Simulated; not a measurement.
# Pb4Cl8, PBEsol: a self-consistent calculation at fixed positions

Program: an electronic-structure code (development build), plane waves with its own PAW datasets. The cell is a known structure type with other elements put in, at an estimated volume, with no exact symmetry. It was generated, and needn't be a real material.

## Input

Lengths are in Å, energies in eV and positions fractional. Keys for the starting density, mixing and convergence are left out.

```yaml
crystal:
  lattice:
    - [7.29216778, 0.10979047, 0.20016335]
    - [0.06647135, 4.55149269, -0.02024992]
    - [0.23780339, -0.03973572, 9.73169681]
  atoms:
    - { symbol: Pb, position: [0.253745, 0.244334, 0.110784] }
    - { symbol: Pb, position: [0.246831, 0.749843, 0.604862] }
    - { symbol: Pb, position: [0.749739, 0.260562, 0.395336] }
    - { symbol: Pb, position: [0.748518, 0.753771, 0.891172] }
    - { symbol: Cl, position: [0.860503, 0.256517, 0.058691] }
    - { symbol: Cl, position: [0.639042, 0.74963, 0.562485] }
    - { symbol: Cl, position: [0.359648, 0.249904, 0.432075] }
    - { symbol: Cl, position: [0.140085, 0.735318, 0.936172] }
    - { symbol: Cl, position: [0.460842, 0.250297, 0.846027] }
    - { symbol: Cl, position: [0.032945, 0.74619, 0.343714] }
    - { symbol: Cl, position: [0.960187, 0.25995, 0.661274] }
    - { symbol: Cl, position: [0.53196, 0.745681, 0.145929] }
kpoints:
  mp_grid: { grid: [3, 4, 2], shift: [0.0, 0.0, 0.0] }
magnetization:
  spin_polarized: false
scf:
  occupations: { method: methfessel_paxton, width: 0.2036 }
  lower_state_search: "off"
hamiltonian:
  pseudopotentials: { kind: paw }
  xc: pbesol
basis:
  ecutwfc: 420
```

## Result

- Free energy: -55519.3230 eV per cell, -4626.6103 eV per atom (its zero depends on the PAW datasets)
- Energy extrapolated to zero smearing: -55519.3230 eV per cell
- Valence electrons: 112
- k-points at the start of the run: 14
- Spin: not polarised

Electrons near each atom are the smooth valence density's integral over a sphere (radii in Å: Pb 1.40, Cl 1.28). The spheres may overlap, only waves up to 11 Å⁻¹ are summed, and the values aren't ionic charges.

| Atom | Electrons |
|---|---|
| Pb 1 | 11.72 |
| Pb 2 | 11.72 |
| Pb 3 | 11.73 |
| Pb 4 | 11.73 |
| Cl 5 | 6.17 |
| Cl 6 | 6.18 |
| Cl 7 | 6.18 |
| Cl 8 | 6.17 |
| Cl 9 | 6.14 |
| Cl 10 | 6.14 |
| Cl 11 | 6.13 |
| Cl 12 | 6.15 |

Long-wave Fourier components of the smooth valence density, as its integral over the cell times exp(-iG·r), in electrons:

| h k l | d, Å | Re | Im |
|---|---|---|---|
| 0 0 1 | 9.721 | 0.27 | 0.20 |
| 1 0 0 | 7.283 | -0.16 | -0.05 |
| 1 0 1 | 5.980 | -0.49 | 0.27 |
| 1 0 -1 | 5.688 | 1.29 | -0.49 |
| 0 0 2 | 4.861 | 16.6 | 0.45 |
| 0 1 0 | 4.550 | -1.39 | 0.01 |
| 1 0 2 | 4.144 | -23.2 | 0.91 |
| 0 1 -1 | 4.136 | 15.7 | -0.14 |
| 0 1 1 | 4.106 | -14.6 | 0.12 |
| 1 0 -2 | 3.949 | 21.1 | 0.30 |
| 1 1 0 | 3.912 | -0.64 | -0.32 |
| 1 -1 0 | 3.808 | -0.69 | -0.88 |
| 1 1 1 | 3.654 | -17.5 | 0.18 |
| 2 0 0 | 3.641 | -22.3 | 0.57 |

This state isn't known to be the ground state.
